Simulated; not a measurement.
# La6Mg5Tl6, r2SCAN: a self-consistent calculation at fixed positions

Program: an electronic-structure code (development build), plane waves with its own PAW datasets. The cell is a crystal's, with a point defect. It was generated, and needn't be a real material.

## Input

Lengths are in Å, energies in eV and positions fractional. Keys for the starting density, mixing and convergence are left out.

```yaml
crystal:
  lattice:
    - [7.731849, -0.156412, -0.101319]
    - [-4.001381, 6.877663, 0.234819]
    - [-0.123932, 0.26011, 9.841036]
  atoms:
    - { symbol: La, position: [0.457013, 0.033099, 0.998547] }
    - { symbol: La, position: [0.403531, 0.990257, 0.490077] }
    - { symbol: La, position: [0.539662, 0.537269, 0.997378] }
    - { symbol: La, position: [0.606263, 0.588288, 0.480759] }
    - { symbol: La, position: [0.982146, 0.418807, 0.01048] }
    - { symbol: La, position: [0.985533, 0.424129, 0.504609] }
    - { symbol: Mg, position: [0.795341, 0.022917, 0.237435] }
    - { symbol: Mg, position: [0.751861, 0.995504, 0.745637] }
    - { symbol: Mg, position: [0.248413, 0.247121, 0.244765] }
    - { symbol: Mg, position: [0.020468, 0.747507, 0.253797] }
    - { symbol: Mg, position: [0.984541, 0.756921, 0.757336] }
    - { symbol: Tl, position: [0.989689, 0.981145, 0.00177] }
    - { symbol: Tl, position: [0.993979, 0.97879, 0.499894] }
    - { symbol: Tl, position: [0.700098, 0.365468, 0.230936] }
    - { symbol: Tl, position: [0.647261, 0.323515, 0.735545] }
    - { symbol: Tl, position: [0.351444, 0.693861, 0.248291] }
    - { symbol: Tl, position: [0.341157, 0.70693, 0.76883] }
kpoints:
  mp_grid: { grid: [3, 3, 2], shift: [0.0, 0.0, 0.0] }
magnetization:
  spin_polarized: false
scf:
  occupations: { method: fermi_dirac }
  lower_state_search: "off"
hamiltonian:
  pseudopotentials: { kind: paw }
  xc: r2scan
basis:
  ecutwfc: 500
```

## Result

- Free energy: -115977.1588 eV per cell, -6822.1858 eV per atom (its zero depends on the PAW datasets)
- Energy extrapolated to zero smearing: -115976.9985 eV per cell
- Valence electrons: 194
- k-points at the start of the run: 10
- Spin: not polarised

Electrons near each atom are the smooth valence density's integral over a sphere (radii in Å: La 1.40, Mg 1.40, Tl 1.40). The spheres may overlap, only waves up to 11 Å⁻¹ are summed, and the values aren't ionic charges.

| Atom | Electrons |
|---|---|
| La 1 | 8.18 |
| La 2 | 8.15 |
| La 3 | 8.16 |
| La 4 | 8.16 |
| La 5 | 8.19 |
| La 6 | 8.13 |
| Mg 7 | 8.88 |
| Mg 8 | 8.85 |
| Mg 9 | 8.86 |
| Mg 10 | 8.96 |
| Mg 11 | 8.84 |
| Tl 12 | 11.38 |
| Tl 13 | 11.47 |
| Tl 14 | 11.58 |
| Tl 15 | 11.45 |
| Tl 16 | 11.48 |
| Tl 17 | 11.45 |

Long-wave Fourier components of the smooth valence density, as the integral over the cell of the density times exp(-iG·r), in electrons:

| h k l | d, Å | Re | Im |
|---|---|---|---|
| 0 0 1 | 9.828 | 3.03 | -11.6 |
| 1 -1 0 | 6.830 | -5.25 | -6.68 |
| 0 1 0 | 6.788 | 7.49 | 10.9 |
| 1 0 0 | 6.604 | 6.80 | 12.7 |
| 1 -1 -1 | 5.739 | -1.81 | 10.9 |
| 0 1 1 | 5.729 | -9.81 | 0.26 |
| 1 0 1 | 5.495 | -11.5 | -4.97 |
| 1 -1 1 | 5.487 | 0.24 | -5.14 |
| 1 0 -1 | 5.469 | 5.98 | 3.85 |
| 0 1 -1 | 5.453 | 7.06 | -7.72 |
| 0 0 2 | 4.914 | -19.4 | -1.87 |
| 0 1 2 | 4.084 | -0.33 | -8.94 |
| 1 -1 -2 | 4.083 | 19.4 | -3.59 |
| 1 -2 0 | 3.973 | 24.1 | 8.67 |

This state isn't known to be the ground state.
